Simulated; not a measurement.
# O6NiMoSr2, PBE: a self-consistent calculation at fixed positions

Program: an electronic-structure code (development build), plane waves with its own PAW datasets. The cell is strained, with displaced atoms. It was generated, and needn't be a real material.

## Input

Lengths are in Å, energies in eV and positions fractional. Keys for the starting density, mixing and convergence are left out.

```yaml
crystal:
  lattice:
    - [0.034222, 5.658377, -0.088847]
    - [5.737821, 0.034222, 0.111169]
    - [2.806938, 2.909504, -4.021305]
  atoms:
    - { symbol: O, position: [0.22954, 0.291619, 0.533945] }
    - { symbol: O, position: [0.73798, 0.770098, 0.47018] }
    - { symbol: Ni, position: [0.487786, 0.45862, 0.025068] }
    - { symbol: Mo, position: [0.958877, 0.022599, 0.041655] }
    - { symbol: Sr, position: [0.735014, 0.254056, 0.471591] }
    - { symbol: Sr, position: [0.263108, 0.711115, 0.524005] }
    - { symbol: O, position: [0.207825, 0.283057, 0.983606] }
    - { symbol: O, position: [0.238299, 0.774447, 0.03108] }
    - { symbol: O, position: [0.809299, 0.723403, 0.997617] }
    - { symbol: O, position: [0.750178, 0.277278, 0.945482] }
kpoints:
  mp_grid: { grid: [4, 4, 5], shift: [0.0, 0.5, 0.0] }
magnetization:
  spin_polarized: false
scf:
  occupations: { method: fermi_dirac }
  lower_state_search: "off"
hamiltonian:
  pseudopotentials: { kind: paw }
  xc: pbe
basis:
  ecutwfc: 420
```

## Result

- Free energy: -21292.8781 eV per cell, -2129.2878 eV per atom (its zero depends on the PAW datasets)
- Energy extrapolated to zero smearing: -21292.7788 eV per cell
- Valence electrons: 88
- k-points at the start of the run: 40
- Spin: not polarised

Electrons near each atom are the smooth valence density's integral over a sphere (radii in Å: O 0.95, Ni 1.38, Mo 1.40, Sr 1.40). The spheres may overlap, only waves up to 11 Å⁻¹ are summed, and the values aren't ionic charges.

| Atom | Electrons |
|---|---|
| O 1 | 5.66 |
| O 2 | 5.78 |
| Ni 3 | 17.76 |
| Mo 4 | 13.79 |
| Sr 5 | 8.03 |
| Sr 6 | 8.11 |
| O 7 | 5.76 |
| O 8 | 5.58 |
| O 9 | 5.60 |
| O 10 | 5.75 |

Long-wave Fourier components of the smooth valence density, as its integral over the cell times exp(-iG·r), in electrons:

| h k l | d, Å | Re | Im |
|---|---|---|---|
| 0 1 0 | 4.761 | -9.57 | -5.43 |
| 1 0 1 | 4.700 | 1.48 | 1.32 |
| 0 1 1 | 4.588 | -2.45 | -6.31 |
| 1 0 0 | 4.562 | -2.75 | 1.11 |
| 1 1 1 | 4.053 | 22.0 | -1.79 |
| 0 0 1 | 4.029 | 22.1 | -3.53 |
| 1 -1 0 | 4.001 | 20.3 | 2.86 |
| 1 -1 1 | 2.912 | 18.8 | -8.82 |
| 0 2 1 | 2.867 | 18.1 | 1.72 |
| 1 1 0 | 2.865 | 19.5 | 6.56 |
| 1 1 2 | 2.850 | 19.3 | -0.67 |
| 2 0 1 | 2.828 | 21.4 | 2.66 |
| 1 -1 -1 | 2.771 | 18.4 | -1.29 |
| 0 1 -1 | 2.470 | -7.84 | -3.23 |

This state isn't known to be the ground state.
